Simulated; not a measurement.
# Ir3Ti3Ta2P2, a composed functional: a self-consistent calculation at fixed positions

Program: an electronic-structure code (development build), plane waves with its own PAW datasets. The cell is a stack of two films. It was generated, and needn't be a real material.

## Input

Lengths are in Å, energies in eV and positions fractional. Keys for the starting density, mixing and convergence are left out.

```yaml
crystal:
  lattice:
    - [3.042646, 0.052191, -0.039375]
    - [-0.065499, -3.828558, -0.043246]
    - [-0.1583, 0.138538, 12.21766]
  atoms:
    - { symbol: Ir, position: [0.865009, 0.801194, 0.093725] }
    - { symbol: Ir, position: [0.898284, 0.373025, 0.287481] }
    - { symbol: Ir, position: [0.868254, 0.98899, 0.476876] }
    - { symbol: Ti, position: [0.39702, 0.301743, 0.09226] }
    - { symbol: Ti, position: [0.396682, 0.884828, 0.28198] }
    - { symbol: Ti, position: [0.397322, 0.460707, 0.472096] }
    - { symbol: Ta, position: [0.80033, 0.481943, 0.681966] }
    - { symbol: Ta, position: [0.284254, 0.478315, 0.88718] }
    - { symbol: P, position: [0.288639, 0.974304, 0.680886] }
    - { symbol: P, position: [0.808759, 0.990952, 0.886547] }
kpoints:
  mp_grid: { grid: [6, 5, 2], shift: [0.0, 0.5, 0.5] }
magnetization:
  spin_polarized: false
scf:
  occupations: { method: gaussian, width: 0.0327 }
  lower_state_search: "off"
hamiltonian:
  pseudopotentials: { kind: paw }
  xc: { exchange: b88, correlation: lyp }
basis:
  ecutwfc: 420
```

## Result

- Free energy: -64832.4485 eV per cell, -6483.2448 eV per atom (its zero depends on the PAW datasets)
- Energy extrapolated to zero smearing: -64832.4451 eV per cell
- Valence electrons: 123
- k-points at the start of the run: 30
- Spin: not polarised

Electrons near each atom are the smooth valence density's integral over a sphere (radii in Å: Ir 1.40, Ti 1.40, Ta 1.40, P 1.39). The spheres may overlap, only waves up to 11 Å⁻¹ are summed, and the values aren't ionic charges.

| Atom | Electrons |
|---|---|
| Ir 1 | 16.40 |
| Ir 2 | 16.46 |
| Ir 3 | 16.39 |
| Ti 4 | 11.69 |
| Ti 5 | 11.68 |
| Ti 6 | 11.70 |
| Ta 7 | 11.63 |
| Ta 8 | 11.68 |
| P 9 | 5.11 |
| P 10 | 5.17 |

Long-wave Fourier components of the smooth valence density, as its integral over the cell times exp(-iG·r), in electrons:

| h k l | d, Å | Re | Im |
|---|---|---|---|
| 0 0 1 | 12.212 | -4.58 | -20.4 |
| 0 0 2 | 6.106 | 3.63 | -1.19 |
| 0 0 3 | 4.071 | -4.84 | -7.42 |
| 0 1 0 | 3.826 | -8.58 | -2.51 |
| 0 1 -1 | 3.676 | -3.92 | 11.9 |
| 0 1 1 | 3.627 | -3.98 | -3.57 |
| 0 1 -2 | 3.277 | 2.27 | 4.79 |
| 0 1 2 | 3.209 | 12.3 | -0.57 |
| 0 0 4 | 3.053 | 3.54 | -4.67 |
| 1 0 0 | 3.041 | 4.77 | 7.41 |
| 1 0 -1 | 2.969 | -4.67 | -4.97 |
| 1 0 1 | 2.932 | 0.18 | -7.70 |
| 0 1 -3 | 2.821 | -9.58 | 2.92 |
| 0 1 3 | 2.756 | -2.56 | -5.66 |

This state isn't known to be the ground state.
